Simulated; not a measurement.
# FeO2, BLYP: a self-consistent calculation at fixed positions

Program: an electronic-structure code (development build), plane waves with its own PAW datasets. The cell is a known structure type with other elements put in, then strained and with its atoms displaced. It was generated, and needn't be a real material.

## Input

Lengths are in Å, energies in eV and positions fractional. Keys for the starting density, mixing and convergence are left out.

```yaml
crystal:
  lattice:
    - [0.06751, 2.368898, 2.357944]
    - [2.339413, 0.059027, 2.366428]
    - [2.369265, 2.407233, 0.029175]
  atoms:
    - { symbol: Fe, position: [0.981872, 0.967761, 0.034803] }
    - { symbol: O, position: [0.269577, 0.249108, 0.247112] }
    - { symbol: O, position: [0.754109, 0.734041, 0.765176] }
kpoints:
  mp_grid: { grid: [7, 7, 7], shift: [0.5, 0.5, 0.5] }
magnetization:
  spin_polarized: true
scf:
  occupations: { method: fermi_dirac }
hamiltonian:
  pseudopotentials: { kind: paw }
  xc: blyp
basis:
  ecutwfc: 420
```

## Result

- Free energy: -5624.4781 eV per cell, -1874.8260 eV per atom (its zero depends on the PAW datasets)
- Energy extrapolated to zero smearing: -5624.4602 eV per cell
- Valence electrons: 28
- k-points at the start of the run: 172
- Spin: collinear, with every site's spin moment under 0.01 μB

Electrons near each atom are the smooth valence density's integral over a sphere (radii in Å: Fe 1.40, O 0.95). The spheres may overlap, only waves up to 11 Å⁻¹ are summed, and the values aren't ionic charges.

| Atom | Electrons |
|---|---|
| Fe 1 | 16.45 |
| O 2 | 5.64 |
| O 3 | 5.63 |

Long-wave Fourier components of the smooth valence density, as its integral over the cell times exp(-iG·r), in electrons:

| h k l | d, Å | Re | Im |
|---|---|---|---|
| 1 1 1 | 2.764 | 11.1 | 1.03 |
| 0 0 1 | 2.719 | 10.9 | -2.32 |
| 0 1 0 | 2.673 | 9.96 | 2.09 |
| 1 0 0 | 2.660 | 10.1 | 1.21 |
| 1 0 1 | 2.357 | 2.38 | -0.19 |
| 1 1 0 | 2.347 | 1.93 | 3.16 |
| 0 1 1 | 2.319 | 2.38 | -0.26 |
| 1 1 2 | 1.688 | 11.5 | -1.29 |
| 2 1 1 | 1.670 | 11.1 | 0.85 |
| 1 2 1 | 1.663 | 11.0 | 2.00 |
| 0 1 -1 | 1.656 | 10.6 | 3.18 |
| 1 0 -1 | 1.637 | 10.6 | 2.03 |
| 1 -1 0 | 1.620 | 10.7 | -1.12 |
| 2 1 2 | 1.441 | 5.46 | -0.02 |

This state isn't known to be the ground state.
